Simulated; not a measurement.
# ZrS2, a composed functional: a self-consistent calculation at fixed positions

Program: an electronic-structure code (development build), plane waves with its own PAW datasets. The cell is a known structure type with other elements put in, at an estimated volume. It was generated, and needn't be a real material.

## Input

Lengths are in Å, energies in eV and positions fractional. Keys for the starting density, mixing and convergence are left out.

```yaml
crystal:
  lattice:
    - [1.731525, 2.999087, 0.0]
    - [-1.731525, 2.999087, 0.0]
    - [0.0, 0.0, 5.580948]
  atoms:
    - { symbol: Zr, position: [0.0, 0.0, 0.0] }
    - { symbol: S, position: [0.33333, 0.33334, 0.2492] }
    - { symbol: S, position: [0.66667, 0.66666, 0.7508] }
kpoints:
  mp_grid: { grid: [6, 6, 3], shift: [0.0, 0.0, 0.5] }
magnetization:
  spin_polarized: false
scf:
  occupations: { method: fermi_dirac }
  lower_state_search: "off"
hamiltonian:
  pseudopotentials: { kind: paw }
  xc: { exchange: slater, correlation: lda }
basis:
  ecutwfc: 420
```

## Result

- Free energy: -5820.9517 eV per cell, -1940.3172 eV per atom (its zero depends on the PAW datasets)
- Energy extrapolated to zero smearing: -5820.9496 eV per cell
- Valence electrons: 24
- k-points at the start of the run: 17
- Spin: not polarised

Electrons near each atom are the smooth valence density's integral over a sphere (radii in Å: Zr 1.40, S 1.32). The spheres may overlap, only waves up to 11 Å⁻¹ are summed, and the values aren't ionic charges.

| Atom | Electrons |
|---|---|
| Zr 1 | 10.45 |
| S 2 | 5.54 |
| S 3 | 5.54 |

Long-wave Fourier components of the smooth valence density, as its integral over the cell times exp(-iG·r), in electrons:

| h k l | d, Å | Re | Im |
|---|---|---|---|
| 0 0 1 | 5.581 | 9.47 | 0.00 |
| 1 1 0 | 2.999 | 3.24 | 0.00 |
| 0 1 0 | 2.999 | 3.24 | 0.00 |
| 1 0 0 | 2.999 | 3.24 | 0.00 |
| 0 0 2 | 2.791 | 0.83 | 0.00 |
| 0 1 1 | 2.642 | 1.38 | 0.00 |
| 0 1 -1 | 2.642 | 8.54 | 0.00 |
| 1 0 1 | 2.642 | 1.38 | 0.00 |
| 1 0 -1 | 2.642 | 8.54 | 0.00 |
| 1 1 1 | 2.642 | 8.54 | 0.00 |
| 1 1 -1 | 2.642 | 1.38 | 0.00 |
| 0 1 2 | 2.043 | 4.04 | 0.00 |
| 0 1 -2 | 2.043 | 4.48 | 0.00 |
| 1 0 2 | 2.043 | 4.04 | 0.00 |

This state isn't known to be the ground state.
